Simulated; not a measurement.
# P6PtCs2, r2SCAN: a self-consistent calculation at fixed positions

Program: an electronic-structure code (development build), plane waves with its own PAW datasets. The cell is a known structure type with other elements put in, then strained and with its atoms displaced. It was generated, and needn't be a real material.

## Input

Lengths are in Å, energies in eV and positions fractional. Keys for the starting density, mixing and convergence are left out.

```yaml
crystal:
  lattice:
    - [6.505532, 0.10223, -0.020364]
    - [-3.164232, 5.523904, 0.055185]
    - [-0.016404, 0.041861, 5.138047]
  atoms:
    - { symbol: P, position: [0.13586, 0.80177, 0.221983] }
    - { symbol: P, position: [0.134635, 0.262009, 0.251074] }
    - { symbol: P, position: [0.689759, 0.873013, 0.273693] }
    - { symbol: P, position: [0.861307, 0.159215, 0.726254] }
    - { symbol: P, position: [0.303483, 0.16082, 0.779501] }
    - { symbol: P, position: [0.861497, 0.696969, 0.741586] }
    - { symbol: Pt, position: [0.010667, 0.006151, 0.008026] }
    - { symbol: Cs, position: [0.335823, 0.666068, 0.727875] }
    - { symbol: Cs, position: [0.668548, 0.355552, 0.264705] }
kpoints:
  mp_grid: { grid: [3, 3, 4], shift: [0.0, 0.5, 0.0] }
magnetization:
  spin_polarized: false
scf:
  occupations: { method: fermi_dirac, width: 0.124 }
  lower_state_search: "off"
hamiltonian:
  pseudopotentials: { kind: paw }
  xc: r2scan
basis:
  ecutwfc: 500
```

## Result

- Free energy: -28454.3207 eV per cell, -3161.5912 eV per atom (its zero depends on the PAW datasets)
- Energy extrapolated to zero smearing: -28454.1929 eV per cell
- Valence electrons: 66
- k-points at the start of the run: 19
- Spin: not polarised

Electrons near each atom are the smooth valence density's integral over a sphere (radii in Å: P 1.39, Pt 1.40, Cs 1.40). The spheres may overlap, only waves up to 11 Å⁻¹ are summed, and the values aren't ionic charges.

| Atom | Electrons |
|---|---|
| P 1 | 4.68 |
| P 2 | 5.44 |
| P 3 | 4.44 |
| P 4 | 4.54 |
| P 5 | 4.94 |
| P 6 | 4.50 |
| Pt 7 | 18.73 |
| Cs 8 | 6.80 |
| Cs 9 | 6.81 |

Long-wave Fourier components of the smooth valence density, as its integral over the cell times exp(-iG·r), in electrons:

| h k l | d, Å | Re | Im |
|---|---|---|---|
| 1 0 0 | 5.696 | 16.0 | -0.92 |
| 0 1 0 | 5.572 | 14.3 | -0.37 |
| 1 -1 0 | 5.541 | 15.0 | -0.48 |
| 0 0 1 | 5.138 | 13.4 | -0.78 |
| 1 0 1 | 3.820 | 17.8 | -2.98 |
| 1 0 -1 | 3.810 | 8.82 | -1.48 |
| 0 1 1 | 3.808 | 9.76 | -1.43 |
| 1 -1 -1 | 3.794 | 17.3 | -1.45 |
| 0 1 -1 | 3.747 | 16.8 | -0.06 |
| 1 -1 1 | 3.741 | 9.14 | -2.33 |
| 1 1 0 | 3.271 | 14.8 | -1.44 |
| 2 -1 0 | 3.252 | 14.5 | -1.46 |
| 1 -2 0 | 3.183 | 14.3 | 3.57 |
| 2 0 0 | 2.848 | 4.36 | -1.53 |

This state isn't known to be the ground state.
